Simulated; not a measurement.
# SeLi2, r2SCAN: a self-consistent calculation at fixed positions

Program: an electronic-structure code (development build), plane waves with its own PAW datasets. The cell is a known structure type with other elements put in, at an estimated volume. It was generated, and needn't be a real material.

## Input

Lengths are in Å, energies in eV and positions fractional. Keys for the starting density, mixing and convergence are left out.

```yaml
crystal:
  lattice:
    - [0.0, 2.944005, 2.944005]
    - [2.944005, 0.0, 2.944005]
    - [2.944005, 2.944005, 0.0]
  atoms:
    - { symbol: Se, position: [0.0, 0.0, 0.0] }
    - { symbol: Li, position: [0.25, 0.25, 0.25] }
    - { symbol: Li, position: [0.75, 0.75, 0.75] }
kpoints:
  mp_grid: { grid: [5, 5, 5], shift: [0.0, 0.0, 0.0] }
magnetization:
  spin_polarized: false
scf:
  occupations: { method: fermi_dirac }
  lower_state_search: "off"
hamiltonian:
  pseudopotentials: { kind: paw }
  xc: r2scan
basis:
  ecutwfc: 500
```

## Result

- Free energy: -5892.6659 eV per cell, -1964.2220 eV per atom (its zero depends on the PAW datasets)
- Energy extrapolated to zero smearing: -5892.6659 eV per cell
- Valence electrons: 22
- k-points at the start of the run: 10
- Spin: not polarised

Electrons near each atom are the smooth valence density's integral over a sphere (radii in Å: Se 1.40, Li 1.40). The spheres may overlap, only waves up to 11 Å⁻¹ are summed, and the values aren't ionic charges.

| Atom | Electrons |
|---|---|
| Se 1 | 15.23 |
| Li 2 | 2.90 |
| Li 3 | 2.90 |

Long-wave Fourier components of the smooth valence density, as its integral over the cell times exp(-iG·r), in electrons:

| h k l | d, Å | Re | Im |
|---|---|---|---|
| 0 0 1 | 3.399 | 11.9 | 0.00 |
| 0 1 0 | 3.399 | 11.9 | 0.00 |
| 1 0 0 | 3.399 | 11.9 | 0.00 |
| 1 1 1 | 3.399 | 11.9 | 0.00 |
| 0 1 1 | 2.944 | 7.17 | 0.00 |
| 1 0 1 | 2.944 | 7.17 | 0.00 |
| 1 1 0 | 2.944 | 7.17 | 0.00 |
| 1 2 1 | 2.082 | 11.1 | 0.00 |
| 2 1 1 | 2.082 | 11.1 | 0.00 |
| 0 1 -1 | 2.082 | 11.1 | 0.00 |
| 1 0 -1 | 2.082 | 11.1 | 0.00 |
| 1 1 2 | 2.082 | 11.1 | 0.00 |
| 1 -1 0 | 2.082 | 11.1 | 0.00 |
| 0 1 2 | 1.775 | 6.77 | 0.00 |

This state isn't known to be the ground state.
